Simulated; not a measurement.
# O8B4Pt2, RPBE: a self-consistent calculation at fixed positions

Program: an electronic-structure code (development build), plane waves with its own PAW datasets. The cell is a known structure type with other elements put in, at an estimated volume. It was generated, and needn't be a real material.

## Input

Lengths are in Å, energies in eV and positions fractional. Keys for the starting density, mixing and convergence are left out.

```yaml
crystal:
  lattice:
    - [4.727636, 2.823953, 0.0]
    - [4.727636, -2.823953, 0.0]
    - [1.422008, 0.0, -4.299759]
  atoms:
    - { symbol: O, position: [0.49453, 0.79275, 0.0195] }
    - { symbol: O, position: [0.20725, 0.50547, 0.4805] }
    - { symbol: O, position: [0.50547, 0.20725, 0.9805] }
    - { symbol: O, position: [0.79275, 0.49453, 0.5195] }
    - { symbol: B, position: [0.92276, 0.70736, 0.3717] }
    - { symbol: B, position: [0.29264, 0.07724, 0.1283] }
    - { symbol: B, position: [0.07724, 0.29264, 0.6283] }
    - { symbol: B, position: [0.70736, 0.92276, 0.8717] }
    - { symbol: Pt, position: [0.34699, 0.65301, 0.75] }
    - { symbol: Pt, position: [0.65301, 0.34699, 0.25] }
    - { symbol: O, position: [0.95441, 0.77231, 0.0287] }
    - { symbol: O, position: [0.22769, 0.04559, 0.4713] }
    - { symbol: O, position: [0.04559, 0.22769, 0.9713] }
    - { symbol: O, position: [0.77231, 0.95441, 0.5287] }
kpoints:
  mp_grid: { grid: [4, 4, 4], shift: [0.0, 0.0, 0.0] }
magnetization:
  spin_polarized: false
scf:
  occupations: { method: tetrahedron }
  lower_state_search: "off"
hamiltonian:
  pseudopotentials: { kind: paw }
  xc: rpbe
basis:
  ecutwfc: 420
```

## Result

- Free energy: -30252.4043 eV per cell, -2160.8860 eV per atom (its zero depends on the PAW datasets)
- Valence electrons: 96
- k-points at the start of the run: 24
- Spin: not polarised

Electrons near each atom are the smooth valence density's integral over a sphere (radii in Å: O 0.95, B 1.15, Pt 1.40). The spheres may overlap, only waves up to 11 Å⁻¹ are summed, and the values aren't ionic charges.

| Atom | Electrons |
|---|---|
| O 1 | 5.90 |
| O 2 | 5.90 |
| O 3 | 5.90 |
| O 4 | 5.90 |
| B 5 | 4.58 |
| B 6 | 4.58 |
| B 7 | 4.58 |
| B 8 | 4.58 |
| Pt 9 | 17.23 |
| Pt 10 | 17.23 |
| O 11 | 5.98 |
| O 12 | 5.98 |
| O 13 | 5.98 |
| O 14 | 5.98 |

Long-wave Fourier components of the smooth valence density, as its integral over the cell times exp(-iG·r), in electrons:

| h k l | d, Å | Re | Im |
|---|---|---|---|
| 0 1 0 | 4.780 | -10.2 | 0.00 |
| 1 0 0 | 4.780 | -10.2 | 0.00 |
| 1 1 0 | 4.489 | 15.1 | 0.00 |
| 0 1 1 | 3.501 | -10.1 | 0.00 |
| 1 0 1 | 3.501 | 10.1 | 0.00 |
| 0 1 -1 | 2.960 | 20.3 | 0.00 |
| 1 0 -1 | 2.960 | -20.3 | 0.00 |
| 1 -1 0 | 2.824 | -4.09 | 0.00 |
| 2 1 0 | 2.644 | -16.6 | 0.00 |
| 1 2 0 | 2.644 | -16.6 | 0.00 |
| 1 2 1 | 2.597 | -19.5 | 0.00 |
| 2 1 1 | 2.597 | 19.5 | 0.00 |
| 0 2 0 | 2.390 | -5.99 | 0.00 |
| 2 0 0 | 2.390 | -5.99 | 0.00 |

This state isn't known to be the ground state.
